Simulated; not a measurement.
# Rh3Cr3As3, a composed functional: a self-consistent calculation at fixed positions

Program: an electronic-structure code (development build), plane waves with its own PAW datasets. The cell is strained, with displaced atoms. It was generated, and needn't be a real material.

## Input

Lengths are in Å, energies in eV and positions fractional. Keys for the starting density, mixing and convergence are left out.

```yaml
crystal:
  lattice:
    - [6.247152, -0.088154, -0.106119]
    - [-3.19992, 5.681483, -0.038665]
    - [-0.061803, -0.061684, 3.738955]
  atoms:
    - { symbol: Rh, position: [0.221773, 0.989725, 0.984699] }
    - { symbol: Rh, position: [0.737318, 0.780401, 0.97889] }
    - { symbol: Rh, position: [0.048345, 0.281944, 0.014752] }
    - { symbol: Cr, position: [0.655308, 0.048826, 0.528619] }
    - { symbol: Cr, position: [0.376173, 0.411217, 0.523922] }
    - { symbol: Cr, position: [0.005164, 0.584793, 0.466212] }
    - { symbol: As, position: [0.003401, 0.017403, 0.499439] }
    - { symbol: As, position: [0.333259, 0.695003, 0.035674] }
    - { symbol: As, position: [0.68798, 0.341491, 0.029057] }
kpoints:
  mp_grid: { grid: [2, 2, 4], shift: [0, 0, 0] }
magnetization:
  spin_polarized: false
scf:
  occupations: { method: fermi_dirac }
hamiltonian:
  pseudopotentials: { kind: paw }
  xc:
    exchange: pbe
    correlation: pbe
    exx: { coeff: 0.16, omega: 0.122 }
basis:
  ecutwfc: 420
```

## Result

The hybrid ran on the mesh above. Its free energy and density were then corrected to a 4×3×5 mesh, by adding the change that a PBE run showed between the two meshes.

- Free energy: -43910.7673 eV per cell, -4878.9741 eV per atom (its zero depends on the PAW datasets)
- Valence electrons: 138
- k-points at the start of the run: 12
- Spin: not polarised

Electrons near each atom are the smooth valence density's integral over a sphere (radii in Å: Rh 1.40, Cr 1.40, As 1.40). The spheres may overlap, only waves up to 11 Å⁻¹ are summed, and the values aren't ionic charges.

| Atom | Electrons |
|---|---|
| Rh 1 | 16.69 |
| Rh 2 | 16.60 |
| Rh 3 | 16.81 |
| Cr 4 | 13.40 |
| Cr 5 | 13.26 |
| Cr 6 | 13.32 |
| As 7 | 15.02 |
| As 8 | 14.67 |
| As 9 | 14.32 |

Long-wave Fourier components of the smooth valence density, as its integral over the cell times exp(-iG·r), in electrons:

| h k l | d, Å | Re | Im |
|---|---|---|---|
| 0 1 0 | 5.633 | 6.78 | -3.08 |
| 1 -1 0 | 5.528 | 6.05 | 8.76 |
| 1 0 0 | 5.396 | 13.6 | -2.55 |
| 0 0 1 | 3.736 | 16.9 | -1.68 |
| 1 -2 0 | 3.259 | 11.6 | -2.21 |
| 1 1 0 | 3.178 | 8.06 | -0.63 |
| 0 1 -1 | 3.163 | -1.51 | 0.41 |
| 1 0 -1 | 3.139 | -3.51 | -0.04 |
| 2 -1 0 | 3.121 | 5.73 | -4.29 |
| 1 -1 -1 | 3.115 | -2.69 | -7.91 |
| 1 -1 1 | 3.075 | -3.61 | 3.67 |
| 0 1 1 | 3.067 | -0.79 | 11.3 |
| 1 0 1 | 3.008 | -6.34 | -6.17 |
| 0 2 0 | 2.817 | 4.90 | 4.66 |

This state isn't known to be the ground state.
